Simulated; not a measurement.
# P8Pb8, PBE: a self-consistent calculation at fixed positions

Program: an electronic-structure code (development build), plane waves with its own PAW datasets. The cell is a slab in vacuum. It was generated, and needn't be a real material.

## Input

Lengths are in Å, energies in eV and positions fractional. Keys for the starting density, mixing and convergence are left out.

```yaml
crystal:
  lattice:
    - [7.118212, 0.0, 0.0]
    - [-1.496154, 13.055286, 0.0]
    - [0.0, 0.0, 17.636111]
  atoms:
    - { symbol: P, position: [0.842176, 0.386647, 0.321007] }
    - { symbol: P, position: [0.659228, 0.092214, 0.119224] }
    - { symbol: P, position: [0.155448, 0.586042, 0.076747] }
    - { symbol: P, position: [0.341252, 0.895788, 0.28556] }
    - { symbol: Pb, position: [0.763935, 0.358411, 0.127351] }
    - { symbol: Pb, position: [0.697473, 0.124827, 0.320618] }
    - { symbol: Pb, position: [0.224209, 0.633117, 0.284034] }
    - { symbol: Pb, position: [0.227559, 0.851301, 0.089975] }
    - { symbol: Pb, position: [0.321326, 0.353009, 0.359622] }
    - { symbol: Pb, position: [0.14287, 0.139147, 0.157682] }
    - { symbol: Pb, position: [0.644887, 0.642068, 0.044675] }
    - { symbol: Pb, position: [0.843947, 0.847173, 0.249982] }
    - { symbol: P, position: [0.738874, 0.591077, 0.256917] }
    - { symbol: P, position: [0.757346, 0.899764, 0.052043] }
    - { symbol: P, position: [0.232129, 0.404673, 0.145576] }
    - { symbol: P, position: [0.213322, 0.083185, 0.34482] }
kpoints:
  mp_grid: { grid: [3, 2, 1], shift: [0.5, 0.5, 0.0] }
magnetization:
  spin_polarized: false
scf:
  occupations: { method: fermi_dirac }
  lower_state_search: "off"
hamiltonian:
  pseudopotentials: { kind: paw }
  xc: pbe
basis:
  ecutwfc: 420
```

## Result

- Free energy: -101277.5734 eV per cell, -6329.8483 eV per atom (its zero depends on the PAW datasets)
- Energy extrapolated to zero smearing: -101277.3280 eV per cell
- Valence electrons: 152
- k-points at the start of the run: 3
- Spin: not polarised

Electrons near each atom are the smooth valence density's integral over a sphere (radii in Å: P 1.39, Pb 1.40). The spheres may overlap, only waves up to 11 Å⁻¹ are summed, and the values aren't ionic charges.

| Atom | Electrons |
|---|---|
| P 1 | 3.83 |
| P 2 | 3.84 |
| P 3 | 3.86 |
| P 4 | 3.85 |
| Pb 5 | 11.73 |
| Pb 6 | 11.74 |
| Pb 7 | 11.72 |
| Pb 8 | 11.74 |
| Pb 9 | 11.73 |
| Pb 10 | 11.73 |
| Pb 11 | 11.74 |
| Pb 12 | 11.74 |
| P 13 | 3.84 |
| P 14 | 3.85 |
| P 15 | 3.87 |
| P 16 | 3.86 |

Long-wave Fourier components of the smooth valence density, as its integral over the cell times exp(-iG·r), in electrons:

| h k l | d, Å | Re | Im |
|---|---|---|---|
| 0 0 1 | 17.636 | 33.6 | -111 |
| 0 1 0 | 13.055 | 0.05 | 1.24 |
| 0 1 1 | 10.493 | -5.02 | 14.7 |
| 0 1 -1 | 10.493 | 4.19 | 20.7 |
| 0 0 2 | 8.818 | -32.0 | -20.4 |
| 0 1 2 | 7.307 | 3.18 | 3.92 |
| 0 1 -2 | 7.307 | -16.8 | 10.0 |
| 1 0 0 | 7.072 | 3.94 | -0.94 |
| 1 0 1 | 6.564 | 0.35 | 1.74 |
| 1 0 -1 | 6.564 | 6.81 | 16.1 |
| 1 -1 0 | 6.538 | 2.70 | 0.22 |
| 0 2 0 | 6.528 | -7.21 | -0.35 |
| 1 -1 1 | 6.130 | 2.80 | -4.88 |
| 1 -1 -1 | 6.130 | 0.45 | -7.51 |

This state isn't known to be the ground state.
